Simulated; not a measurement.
# Li2Be2V2O8, PBEsol: a self-consistent calculation at fixed positions

Program: an electronic-structure code (development build), plane waves with its own PAW datasets. The cell is a known structure type with other elements put in, at an estimated volume. It was generated, and needn't be a real material.

## Input

Lengths are in Å, energies in eV and positions fractional. Keys for the starting density, mixing and convergence are left out.

```yaml
crystal:
  lattice:
    - [2.828744, 4.290131, 0.0]
    - [2.828744, -4.290131, 0.0]
    - [0.0, 0.0, -6.245321]
  atoms:
    - { symbol: Li, position: [0.6637, 0.3363, 0.75] }
    - { symbol: Li, position: [0.3363, 0.6637, 0.25] }
    - { symbol: Be, position: [0.0, 0.0, 0.0] }
    - { symbol: Be, position: [0.0, 0.0, 0.5] }
    - { symbol: V, position: [0.35663, 0.64337, 0.75] }
    - { symbol: V, position: [0.64337, 0.35663, 0.25] }
    - { symbol: O, position: [0.72025, 0.76075, 0.75] }
    - { symbol: O, position: [0.27975, 0.23925, 0.25] }
    - { symbol: O, position: [0.76075, 0.72025, 0.25] }
    - { symbol: O, position: [0.23925, 0.27975, 0.75] }
    - { symbol: O, position: [0.246, 0.754, 0.96772] }
    - { symbol: O, position: [0.754, 0.246, 0.46772] }
    - { symbol: O, position: [0.754, 0.246, 0.03228] }
    - { symbol: O, position: [0.246, 0.754, 0.53228] }
kpoints:
  mp_grid: { grid: [4, 4, 3], shift: [0.5, 0.5, 0.0] }
magnetization:
  spin_polarized: false
scf:
  occupations: { method: gaussian, width: 0.0293 }
  lower_state_search: "off"
hamiltonian:
  pseudopotentials: { kind: paw }
  xc: pbesol
basis:
  ecutwfc: 420
```

## Result

- Free energy: -10853.1869 eV per cell, -775.2276 eV per atom (its zero depends on the PAW datasets)
- Energy extrapolated to zero smearing: -10853.1869 eV per cell
- Valence electrons: 84
- k-points at the start of the run: 12
- Spin: not polarised

Electrons near each atom are the smooth valence density's integral over a sphere (radii in Å: Li 1.40, Be 1.31, V 1.40, O 0.95). The spheres may overlap, only waves up to 11 Å⁻¹ are summed, and the values aren't ionic charges.

| Atom | Electrons |
|---|---|
| Li 1 | 3.47 |
| Li 2 | 3.47 |
| Be 3 | 1.32 |
| Be 4 | 1.32 |
| V 5 | 15.19 |
| V 6 | 15.19 |
| O 7 | 5.69 |
| O 8 | 5.69 |
| O 9 | 5.69 |
| O 10 | 5.69 |
| O 11 | 5.73 |
| O 12 | 5.73 |
| O 13 | 5.73 |
| O 14 | 5.73 |

Long-wave Fourier components of the smooth valence density, as its integral over the cell times exp(-iG·r), in electrons:

| h k l | d, Å | Re | Im |
|---|---|---|---|
| 0 1 0 | 4.723 | -14.1 | 0.00 |
| 1 0 0 | 4.723 | -14.1 | 0.00 |
| 1 -1 0 | 4.290 | -5.69 | 0.00 |
| 0 1 1 | 3.767 | -15.3 | 0.00 |
| 0 1 -1 | 3.767 | 15.3 | 0.00 |
| 1 0 1 | 3.767 | 15.3 | 0.00 |
| 1 0 -1 | 3.767 | -15.3 | 0.00 |
| 1 -1 1 | 3.536 | -18.8 | 0.00 |
| 1 -1 -1 | 3.536 | 18.8 | 0.00 |
| 0 0 2 | 3.123 | -21.3 | 0.00 |
| 1 1 0 | 2.829 | 19.8 | 0.00 |
| 0 1 2 | 2.605 | 12.6 | 0.00 |
| 0 1 -2 | 2.605 | 12.6 | 0.00 |
| 1 0 2 | 2.605 | 12.6 | 0.00 |

This state isn't known to be the ground state.
